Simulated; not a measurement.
# HfSnNi, r2SCAN +U: a self-consistent calculation at fixed positions

Program: an electronic-structure code (development build), plane waves with its own PAW datasets. The cell is strained, with displaced atoms. It was generated, and needn't be a real material.

## Input

Lengths are in Å, energies in eV and positions fractional. Keys for the starting density, mixing and convergence are left out.

```yaml
crystal:
  lattice:
    - [-0.039089, 2.939274, 2.954613]
    - [3.000477, -0.028392, 2.943917]
    - [3.012397, 2.940497, -0.040312]
  atoms:
    - { symbol: Hf, position: [0.219186, 0.268491, 0.25987] }
    - { symbol: Sn, position: [0.938144, 0.999341, 0.025128] }
    - { symbol: Ni, position: [0.484889, 0.517837, 0.493056] }
kpoints:
  mp_grid: { grid: [5, 5, 5], shift: [0.0, 0.5, 0.5] }
magnetization:
  spin_polarized: false
scf:
  occupations: { method: gaussian, width: 0.1485 }
  lower_state_search: "off"
hamiltonian:
  pseudopotentials: { kind: paw }
  xc: r2scan
  hubbard:
    projectors: all-electron-ortho-atomic
    sites: [{ species: Hf, l: d, u_eff: 3.85 }]
basis:
  ecutwfc: 500
```

## Result

- Free energy: -27610.9407 eV per cell, -9203.6469 eV per atom (its zero depends on the PAW datasets)
- Energy extrapolated to zero smearing: -27610.9339 eV per cell
- Valence electrons: 58
- k-points at the start of the run: 63
- Spin: not polarised

Electrons near each atom are the smooth valence density's integral over a sphere (radii in Å: Hf 1.40, Sn 1.40, Ni 1.38). The spheres may overlap, only waves up to 11 Å⁻¹ are summed, and the values aren't ionic charges.

| Atom | Electrons |
|---|---|
| Hf 1 | 24.51 |
| Sn 2 | 12.87 |
| Ni 3 | 17.91 |

Eigenvalues of the Hubbard occupation matrices (for one spin):

- Hf 1 5d: 0.18 0.19 0.42 0.44 0.45

Long-wave Fourier components of the smooth valence density, as the integral over the cell of the density times exp(-iG·r), in electrons:

| h k l | d, Å | Re | Im |
|---|---|---|---|
| 0 0 1 | 3.465 | -6.63 | -21.0 |
| 1 0 0 | 3.462 | -2.35 | -16.5 |
| 0 1 0 | 3.447 | -7.47 | -17.1 |
| 1 1 1 | 3.403 | -5.90 | 20.5 |
| 0 1 1 | 3.026 | 4.61 | 0.91 |
| 1 1 0 | 2.969 | 3.86 | 1.54 |
| 1 0 1 | 2.954 | 4.21 | 1.46 |
| 1 0 -1 | 2.137 | 28.5 | 6.82 |
| 1 -1 0 | 2.123 | 28.3 | 8.31 |
| 0 1 -1 | 2.105 | 29.2 | -1.49 |
| 1 1 2 | 2.104 | 29.4 | 0.60 |
| 1 2 1 | 2.101 | 29.1 | -0.91 |
| 2 1 1 | 2.083 | 27.7 | 7.17 |
| 1 -1 -1 | 1.829 | -9.59 | 10.8 |

This state isn't known to be the ground state. Spin polarisation was switched off, and a magnetic state may lie much lower.
